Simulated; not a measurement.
# Co2I4Si4Re2, r2SCAN: a self-consistent calculation at fixed positions

Program: an electronic-structure code (development build), plane waves with its own PAW datasets. The cell is a stack of two films. It was generated, and needn't be a real material.

## Input

Lengths are in Å, energies in eV and positions fractional. Keys for the starting density, mixing and convergence are left out.

```yaml
crystal:
  lattice:
    - [3.801224, -0.043186, 0.004099]
    - [-0.079985, 7.279979, -0.116714]
    - [0.011942, -0.183612, 10.897929]
  atoms:
    - { symbol: Co, position: [0.633134, 0.305987, 0.068691] }
    - { symbol: Co, position: [0.165267, 0.285921, 0.38752] }
    - { symbol: I, position: [0.206183, 0.557458, 0.154752] }
    - { symbol: I, position: [0.683699, 0.578518, 0.493206] }
    - { symbol: I, position: [0.649454, 0.038336, 0.275822] }
    - { symbol: I, position: [0.158208, 0.035876, 0.589476] }
    - { symbol: Si, position: [0.35021, 0.683416, 0.916045] }
    - { symbol: Si, position: [0.890502, 0.329175, 0.746376] }
    - { symbol: Si, position: [0.371876, 0.028535, 0.763037] }
    - { symbol: Si, position: [0.873444, 0.019378, 0.88871] }
    - { symbol: Re, position: [0.408976, 0.2671, 0.8922] }
    - { symbol: Re, position: [0.876194, 0.768983, 0.744306] }
kpoints:
  mp_grid: { grid: [5, 3, 2], shift: [0.0, 0.5, 0.0] }
magnetization:
  spin_polarized: false
scf:
  occupations: { method: fermi_dirac, width: 0.0853 }
  lower_state_search: "off"
hamiltonian:
  pseudopotentials: { kind: paw }
  xc: r2scan
basis:
  ecutwfc: 500
```

## Result

- Free energy: -64680.7815 eV per cell, -5390.0651 eV per atom (its zero depends on the PAW datasets)
- Energy extrapolated to zero smearing: -64680.6362 eV per cell
- Valence electrons: 148
- k-points at the start of the run: 16
- Spin: not polarised

Electrons near each atom are the smooth valence density's integral over a sphere (radii in Å: Co 1.39, I 1.40, Si 1.40, Re 1.40). The spheres may overlap, only waves up to 11 Å⁻¹ are summed, and the values aren't ionic charges.

| Atom | Electrons |
|---|---|
| Co 1 | 16.70 |
| Co 2 | 15.97 |
| I 3 | 15.05 |
| I 4 | 15.03 |
| I 5 | 15.04 |
| I 6 | 15.44 |
| Si 7 | 2.92 |
| Si 8 | 3.22 |
| Si 9 | 4.69 |
| Si 10 | 3.71 |
| Re 11 | 14.11 |
| Re 12 | 13.55 |

Long-wave Fourier components of the smooth valence density, as its integral over the cell times exp(-iG·r), in electrons:

| h k l | d, Å | Re | Im |
|---|---|---|---|
| 0 0 1 | 10.894 | -4.20 | -4.57 |
| 0 1 0 | 7.276 | -3.48 | -25.9 |
| 0 1 -1 | 6.144 | 4.87 | -24.2 |
| 0 1 1 | 5.961 | -26.8 | 2.39 |
| 0 0 2 | 5.447 | 0.69 | -0.08 |
| 0 1 -2 | 4.431 | -36.1 | -19.3 |
| 0 1 2 | 4.293 | -4.23 | -11.0 |
| 1 0 0 | 3.800 | -5.60 | -1.26 |
| 0 2 0 | 3.638 | -4.68 | -9.49 |
| 0 0 3 | 3.631 | -10.0 | -8.41 |
| 1 0 1 | 3.590 | -19.2 | 12.5 |
| 1 0 -1 | 3.587 | -16.8 | -5.82 |
| 0 2 -1 | 3.485 | -13.0 | 27.4 |
| 0 2 1 | 3.417 | -23.3 | 0.35 |

This state isn't known to be the ground state.
